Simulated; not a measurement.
# SO4Au, PBE: a self-consistent calculation at fixed positions

Program: an electronic-structure code (development build), plane waves with its own PAW datasets. The cell is a known structure type with other elements put in, then strained and with its atoms displaced. It was generated, and needn't be a real material.

## Input

Lengths are in Å, energies in eV and positions fractional. Keys for the starting density, mixing and convergence are left out.

```yaml
crystal:
  lattice:
    - [0.049286, 3.843296, 3.804611]
    - [3.653774, 0.081378, 3.772519]
    - [3.670508, 3.827939, 0.064644]
  atoms:
    - { symbol: S, position: [0.001666, 0.002868, 0.990908] }
    - { symbol: O, position: [0.883337, 0.878587, 0.873492] }
    - { symbol: O, position: [0.883338, 0.884776, 0.352105] }
    - { symbol: O, position: [0.364324, 0.870601, 0.878003] }
    - { symbol: O, position: [0.884701, 0.363075, 0.884045] }
    - { symbol: Au, position: [0.745919, 0.750061, 0.748557] }
kpoints:
  mp_grid: { grid: [4, 4, 4], shift: [0.5, 0.5, 0.5] }
magnetization:
  spin_polarized: false
scf:
  occupations: { method: fermi_dirac, width: 0.1054 }
  lower_state_search: "off"
hamiltonian:
  pseudopotentials: { kind: paw }
  xc: pbe
basis:
  ecutwfc: 420
```

## Result

- Free energy: -16302.3888 eV per cell, -2717.0648 eV per atom (its zero depends on the PAW datasets)
- Energy extrapolated to zero smearing: -16302.3286 eV per cell
- Valence electrons: 49
- k-points at the start of the run: 32
- Spin: not polarised

Electrons near each atom are the smooth valence density's integral over a sphere (radii in Å: S 1.32, O 0.95, Au 1.40). The spheres may overlap, only waves up to 11 Å⁻¹ are summed, and the values aren't ionic charges.

| Atom | Electrons |
|---|---|
| S 1 | 8.81 |
| O 2 | 6.10 |
| O 3 | 6.17 |
| O 4 | 6.24 |
| O 5 | 6.26 |
| Au 6 | 20.90 |

Long-wave Fourier components of the smooth valence density, as its integral over the cell times exp(-iG·r), in electrons:

| h k l | d, Å | Re | Im |
|---|---|---|---|
| 1 1 1 | 4.379 | 12.1 | -21.5 |
| 1 0 0 | 4.301 | 11.5 | 21.0 |
| 0 0 1 | 4.281 | 11.7 | 21.4 |
| 0 1 0 | 4.255 | 11.5 | 21.3 |
| 1 0 1 | 3.793 | -8.91 | -0.36 |
| 1 1 0 | 3.755 | -8.89 | -0.46 |
| 0 1 1 | 3.637 | -9.70 | 0.02 |
| 2 1 1 | 2.704 | 12.4 | 0.05 |
| 1 1 2 | 2.649 | 12.0 | -0.04 |
| 0 1 -1 | 2.635 | 12.1 | 0.12 |
| 1 2 1 | 2.624 | 11.8 | 0.90 |
| 1 -1 0 | 2.603 | 11.8 | 0.59 |
| 1 0 -1 | 2.602 | 11.9 | 0.23 |
| 2 1 2 | 2.306 | -3.67 | 3.00 |

This state isn't known to be the ground state.
